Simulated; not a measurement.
# Se4Cl4Bi4, a composed functional: a self-consistent calculation at fixed positions

Program: an electronic-structure code (development build), plane waves with its own PAW datasets. The cell is a known structure type with other elements put in, then strained and with its atoms displaced. It was generated, and needn't be a real material.

## Input

Lengths are in Å, energies in eV and positions fractional. Keys for the starting density, mixing and convergence are left out.

```yaml
crystal:
  lattice:
    - [6.849605, -0.044478, -0.02538]
    - [-0.031692, 4.885806, -0.012854]
    - [-0.041994, -0.029849, 11.229805]
  atoms:
    - { symbol: Se, position: [0.38243, 0.240241, 0.513806] }
    - { symbol: Se, position: [0.129313, 0.710674, 0.048983] }
    - { symbol: Se, position: [0.885336, 0.177329, 0.972091] }
    - { symbol: Se, position: [0.573069, 0.793933, 0.460261] }
    - { symbol: Cl, position: [0.393096, 0.231344, 0.878743] }
    - { symbol: Cl, position: [0.140604, 0.710505, 0.368461] }
    - { symbol: Cl, position: [0.905272, 0.323042, 0.62785] }
    - { symbol: Cl, position: [0.62547, 0.730996, 0.14909] }
    - { symbol: Bi, position: [0.213388, 0.218176, 0.099774] }
    - { symbol: Bi, position: [0.255157, 0.68031, 0.576738] }
    - { symbol: Bi, position: [0.731901, 0.237767, 0.426295] }
    - { symbol: Bi, position: [0.770523, 0.756919, 0.925774] }
kpoints:
  mp_grid: { grid: [3, 4, 2], shift: [0.5, 0.0, 0.0] }
magnetization:
  spin_polarized: false
scf:
  occupations: { method: fermi_dirac }
  lower_state_search: "off"
hamiltonian:
  pseudopotentials: { kind: paw }
  xc: { exchange: { b88: 0.45, pbe: 0.55 }, correlation: lda }
basis:
  ecutwfc: 420
```

## Result

- Free energy: -76506.6162 eV per cell, -6375.5513 eV per atom (its zero depends on the PAW datasets)
- Energy extrapolated to zero smearing: -76506.6097 eV per cell
- Valence electrons: 152
- k-points at the start of the run: 14
- Spin: not polarised

Electrons near each atom are the smooth valence density's integral over a sphere (radii in Å: Se 1.40, Cl 1.28, Bi 1.40). The spheres may overlap, only waves up to 11 Å⁻¹ are summed, and the values aren't ionic charges.

| Atom | Electrons |
|---|---|
| Se 1 | 15.37 |
| Se 2 | 15.23 |
| Se 3 | 15.43 |
| Se 4 | 15.35 |
| Cl 5 | 6.18 |
| Cl 6 | 6.26 |
| Cl 7 | 6.23 |
| Cl 8 | 6.19 |
| Bi 9 | 12.81 |
| Bi 10 | 12.92 |
| Bi 11 | 12.84 |
| Bi 12 | 12.90 |

Long-wave Fourier components of the smooth valence density, as the integral over the cell of the density times exp(-iG·r), in electrons:

| h k l | d, Å | Re | Im |
|---|---|---|---|
| 0 0 1 | 11.229 | -1.88 | -7.05 |
| 1 0 0 | 6.849 | -0.47 | -5.01 |
| 1 0 -1 | 5.867 | 39.9 | 3.03 |
| 1 0 1 | 5.828 | 32.9 | 6.16 |
| 0 0 2 | 5.615 | 74.1 | -0.74 |
| 0 1 0 | 4.885 | 2.24 | 0.12 |
| 0 1 -1 | 4.489 | 1.30 | 4.59 |
| 0 1 1 | 4.471 | 11.3 | 0.44 |
| 1 0 -2 | 4.358 | 32.4 | 8.29 |
| 1 0 2 | 4.326 | -36.6 | -10.1 |
| 1 -1 0 | 4.002 | -5.19 | 11.3 |
| 1 1 0 | 3.953 | -1.90 | 7.32 |
| 1 -1 1 | 3.770 | 18.6 | -0.81 |
| 1 -1 -1 | 3.770 | 18.2 | -2.36 |

This state isn't known to be the ground state.
